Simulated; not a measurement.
# F6CdH, a composed functional: a self-consistent calculation at fixed positions

Program: an electronic-structure code (development build), plane waves with its own PAW datasets. The cell is a known structure type with other elements put in, then strained and with its atoms displaced. It was generated, and needn't be a real material.

## Input

Lengths are in Å, energies in eV and positions fractional. Keys for the starting density, mixing and convergence are left out.

```yaml
crystal:
  lattice:
    - [5.041612, -0.022327, 0.021019]
    - [-2.540142, 4.363381, 0.010029]
    - [-2.507233, 1.484488, 4.791631]
  atoms:
    - { symbol: F, position: [0.231381, 0.093244, 0.77024] }
    - { symbol: F, position: [0.962241, 0.409338, 0.799935] }
    - { symbol: F, position: [0.591721, 0.759168, 0.761987] }
    - { symbol: F, position: [0.769338, 0.901306, 0.216643] }
    - { symbol: F, position: [0.111673, 0.627235, 0.225154] }
    - { symbol: F, position: [0.39489, 0.232225, 0.227696] }
    - { symbol: Cd, position: [0.486561, 0.523808, 0.476075] }
    - { symbol: H, position: [0.981868, 0.968963, 0.023383] }
kpoints:
  mp_grid: { grid: [3, 3, 2], shift: [0, 0, 0] }
magnetization:
  spin_polarized: false
scf:
  occupations: { method: fermi_dirac }
hamiltonian:
  pseudopotentials: { kind: paw }
  xc: { exchange: pbe, correlation: pbe, exx: { coeff: 0.423 } }
basis:
  ecutwfc: 420
```

## Result

The hybrid ran on the mesh above. Its free energy and density were then corrected to a 4×4×4 mesh, by adding the change that a PBE run showed between the two meshes.

- Free energy: -13105.9966 eV per cell, -1638.2496 eV per atom (its zero depends on the PAW datasets)
- Valence electrons: 63
- k-points at the start of the run: 10
- Spin: not polarised

Electrons near each atom are the smooth valence density's integral over a sphere (radii in Å: F 0.96, Cd 1.40, H 0.66). The spheres may overlap, only waves up to 11 Å⁻¹ are summed, and the values aren't ionic charges.

| Atom | Electrons |
|---|---|
| F 1 | 6.52 |
| F 2 | 6.42 |
| F 3 | 6.54 |
| F 4 | 6.62 |
| F 5 | 6.60 |
| F 6 | 6.53 |
| Cd 7 | 18.67 |
| H 8 | 0.21 |

Long-wave Fourier components of the smooth valence density, as its integral over the cell times exp(-iG·r), in electrons:

| h k l | d, Å | Re | Im |
|---|---|---|---|
| 0 0 1 | 4.795 | -9.24 | -2.71 |
| 1 -1 -1 | 4.187 | -11.9 | -1.01 |
| 1 0 0 | 4.174 | -13.1 | -4.19 |
| 0 1 0 | 4.155 | -13.2 | 3.76 |
| 1 -1 0 | 3.745 | 17.3 | 4.76 |
| 0 1 1 | 3.739 | 16.9 | -1.17 |
| 1 0 -1 | 3.700 | 17.0 | -1.38 |
| 1 0 1 | 2.787 | 13.7 | 3.57 |
| 1 -1 -2 | 2.776 | 10.3 | 0.67 |
| 0 1 -1 | 2.759 | 9.95 | -3.33 |
| 1 -2 -1 | 2.524 | 1.75 | 2.60 |
| 2 -1 -1 | 2.521 | -5.68 | 3.59 |
| 1 1 0 | 2.505 | -2.46 | 0.23 |
| 0 1 2 | 2.410 | -10.5 | -5.06 |

This state isn't known to be the ground state.
